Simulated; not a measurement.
# H4K2N2, a composed functional: a self-consistent calculation at fixed positions

Program: an electronic-structure code (development build), plane waves with its own PAW datasets. The cell is strained, with displaced atoms. It was generated, and needn't be a real material.

## Input

Lengths are in Å, energies in eV and positions fractional. Keys for the starting density, mixing and convergence are left out.

```yaml
crystal:
  lattice:
    - [4.614808, -0.131516, 0.063134]
    - [-0.111958, 4.06502, -0.079366]
    - [-0.547589, -0.107827, 6.14441]
  atoms:
    - { symbol: H, position: [0.290444, 0.031894, 0.880646] }
    - { symbol: H, position: [0.710121, 0.533129, 0.116199] }
    - { symbol: H, position: [0.709893, 0.95768, 0.116409] }
    - { symbol: H, position: [0.285995, 0.460233, 0.879835] }
    - { symbol: K, position: [0.229986, 0.257664, 0.301716] }
    - { symbol: K, position: [0.775142, 0.753711, 0.717564] }
    - { symbol: "N", position: [0.287856, 0.248257, 0.772247] }
    - { symbol: "N", position: [0.711292, 0.740805, 0.225962] }
kpoints:
  mp_grid: { grid: [4, 5, 3], shift: [0.0, 0.5, 0.5] }
magnetization:
  spin_polarized: false
scf:
  occupations: { method: fermi_dirac }
  lower_state_search: "off"
hamiltonian:
  pseudopotentials: { kind: paw }
  xc:
    exchange: { pbe: { weight: 1.0, kappa: 1.06, mu: 0.1128 } }
    correlation: lyp
basis:
  ecutwfc: 420
```

## Result

- Free energy: -3842.5144 eV per cell, -480.3143 eV per atom (its zero depends on the PAW datasets)
- Energy extrapolated to zero smearing: -3842.5144 eV per cell
- Valence electrons: 32
- k-points at the start of the run: 31
- Spin: not polarised

Electrons near each atom are the smooth valence density's integral over a sphere (radii in Å: H 0.66, K 1.40, N 1.02). The spheres may overlap, only waves up to 11 Å⁻¹ are summed, and the values aren't ionic charges.

| Atom | Electrons |
|---|---|
| H 1 | 0.81 |
| H 2 | 0.90 |
| H 3 | 0.80 |
| H 4 | 0.88 |
| K 5 | 7.83 |
| K 6 | 7.83 |
| N 7 | 5.00 |
| N 8 | 5.00 |

Long-wave Fourier components of the smooth valence density, as its integral over the cell times exp(-iG·r), in electrons:

| h k l | d, Å | Re | Im |
|---|---|---|---|
| 0 0 1 | 6.148 | -0.09 | 0.26 |
| 1 0 0 | 4.596 | -0.95 | -0.04 |
| 0 1 0 | 4.058 | -0.34 | 0.01 |
| 1 0 -1 | 3.825 | 0.71 | 0.54 |
| 1 0 1 | 3.553 | -2.96 | 0.96 |
| 0 1 -1 | 3.449 | 2.54 | 0.05 |
| 0 1 1 | 3.328 | -2.41 | 1.36 |
| 1 -1 0 | 3.135 | 18.1 | -0.03 |
| 0 0 2 | 3.074 | -15.6 | 1.00 |
| 1 1 0 | 2.957 | -17.1 | 0.24 |
| 1 -1 -1 | 2.818 | -4.13 | -0.29 |
| 1 -1 1 | 2.768 | 1.66 | -0.03 |
| 1 1 -1 | 2.749 | 4.09 | 0.05 |
| 1 0 -2 | 2.651 | -7.74 | -0.54 |

This state isn't known to be the ground state.
